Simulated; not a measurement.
# CuO2H, HSE06: a self-consistent calculation at fixed positions

Program: an electronic-structure code (development build), plane waves with its own PAW datasets. The cell is a known structure type with other elements put in, at an estimated volume. It was generated, and needn't be a real material.

## Input

Lengths are in Å, energies in eV and positions fractional. Keys for the starting density, mixing and convergence are left out.

```yaml
crystal:
  lattice:
    - [2.98487564, 0.0, 0.0]
    - [-1.49243732, 2.58498203, 0.0]
    - [0.0, -1.72331771, 4.49314249]
  atoms:
    - { symbol: Cu, position: [0.0, 0.0, 0.0], spin: 1.0 }
    - { symbol: O, position: [0.6, 0.2, 0.8] }
    - { symbol: O, position: [0.4091, 0.8182, 0.2273] }
    - { symbol: H, position: [0.4868, 0.9736, 0.4604] }
kpoints:
  mp_grid: { grid: [7, 7, 4], shift: [0, 0, 0] }
magnetization:
  spin_polarized: true
scf:
  occupations: { method: fermi_dirac }
hamiltonian:
  pseudopotentials: { kind: paw }
  xc: hse06
basis:
  ecutwfc: 420
```

## Result

- Free energy: -7771.7219 eV per cell, -1942.9305 eV per atom (its zero depends on the PAW datasets)
- Energy extrapolated to zero smearing: -7771.7219 eV per cell
- Valence electrons: 32
- k-points at the start of the run: 60
- Spin: collinear
- Total spin moment of the cell: about 2.0 μB

Electrons near each atom are the smooth valence density's integral over a sphere (radii in Å: Cu 1.40, O 0.95, H 0.66). The spheres may overlap, only waves up to 11 Å⁻¹ are summed, and the values aren't ionic charges. The spin moments are the program's own, from other spheres that don't overlap.

| Atom | Electrons | Spin moment, μB |
|---|---|---|
| Cu 1 | 19.31 | 1.11 |
| O 2 | 5.67 | 0.47 |
| O 3 | 5.84 | 0.17 |
| H 4 | 0.89 | 0.00 |

Long-wave Fourier components of the smooth valence density, as its integral over the cell times exp(-iG·r), in electrons:

| h k l | d, Å | Re | Im |
|---|---|---|---|
| 0 0 1 | 4.493 | 18.1 | -0.38 |
| 1 0 0 | 2.539 | 6.25 | 0.15 |
| 0 1 -1 | 2.539 | 6.25 | -0.15 |
| 1 -1 0 | 2.539 | 6.25 | -0.15 |
| 0 1 0 | 2.413 | 16.0 | -0.08 |
| 1 0 -1 | 2.413 | 16.0 | 0.08 |
| 1 -1 1 | 2.413 | 16.0 | -0.08 |
| 0 0 2 | 2.247 | 6.36 | 1.22 |
| 1 0 1 | 2.051 | 7.25 | 0.67 |
| 1 -1 -1 | 2.051 | 7.25 | -0.67 |
| 0 1 -2 | 2.051 | 7.25 | -0.67 |
| 0 1 1 | 1.866 | 15.8 | -0.89 |
| 1 0 -2 | 1.866 | 15.8 | 0.89 |
| 1 -1 2 | 1.866 | 15.8 | -0.89 |

This state isn't known to be the ground state.
